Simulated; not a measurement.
# S2CrCu, HSE06: a self-consistent calculation at fixed positions

Program: an electronic-structure code (development build), plane waves with its own PAW datasets. The cell is a known structure type with other elements put in, at an estimated volume. It was generated, and needn't be a real material.

## Input

Lengths are in Å, energies in eV and positions fractional. Keys for the starting density, mixing and convergence are left out.

```yaml
crystal:
  lattice:
    - [3.48838042, 0.0, 0.0]
    - [-1.74418971, 3.02102611, 0.0]
    - [-1.74418971, 1.0070087, 6.12712737]
  atoms:
    - { symbol: S, position: [0.261, 0.739, 0.783] }
    - { symbol: Cr, position: [0.0, 0.0, 0.0], spin: 3.0 }
    - { symbol: Cu, position: [0.144, 0.856, 0.432], spin: 1.0 }
    - { symbol: S, position: [0.739, 0.261, 0.217] }
kpoints:
  mp_grid: { grid: [6, 6, 3], shift: [0, 0, 0] }
magnetization:
  spin_polarized: true
scf:
  occupations: { method: fermi_dirac }
hamiltonian:
  pseudopotentials: { kind: paw }
  xc: hse06
basis:
  ecutwfc: 420
```

## Result

- Free energy: -11809.0000 eV per cell, -2952.2500 eV per atom (its zero depends on the PAW datasets)
- Energy extrapolated to zero smearing: -11809.0000 eV per cell
- Valence electrons: 45
- k-points at the start of the run: 34
- Spin: collinear
- Total spin moment of the cell: about 3.0 μB

Electrons near each atom are the smooth valence density's integral over a sphere (radii in Å: S 1.32, Cr 1.40, Cu 1.40). The spheres may overlap, only waves up to 11 Å⁻¹ are summed, and the values aren't ionic charges. The spin moments are the program's own, from other spheres that don't overlap.

| Atom | Electrons | Spin moment, μB |
|---|---|---|
| S 1 | 5.55 | -0.09 |
| Cr 2 | 13.41 | 2.83 |
| Cu 3 | 18.74 | 0.01 |
| S 4 | 5.61 | -0.04 |

Long-wave Fourier components of the smooth valence density, as its integral over the cell times exp(-iG·r), in electrons:

| h k l | d, Å | Re | Im |
|---|---|---|---|
| 0 0 1 | 6.127 | -1.60 | -7.26 |
| 0 0 2 | 3.064 | 14.1 | 11.1 |
| 1 0 0 | 2.981 | 17.9 | -11.4 |
| 0 1 0 | 2.981 | 17.9 | 11.4 |
| 1 -1 -1 | 2.981 | 17.9 | 11.4 |
| 1 0 -1 | 2.870 | 0.83 | 13.9 |
| 1 -1 0 | 2.870 | 0.83 | -13.9 |
| 0 1 1 | 2.870 | 0.83 | -13.9 |
| 1 0 1 | 2.524 | -0.18 | 6.15 |
| 0 1 -1 | 2.524 | -0.18 | -6.15 |
| 1 -1 -2 | 2.524 | -0.18 | -6.15 |
| 1 0 -2 | 2.334 | 4.25 | -12.6 |
| 0 1 2 | 2.334 | 4.25 | 12.6 |
| 1 -1 1 | 2.334 | 4.25 | 12.6 |

This state isn't known to be the ground state. A hybrid can settle in a wrong state on a partly filled d or f shell, so these values are doubtful.
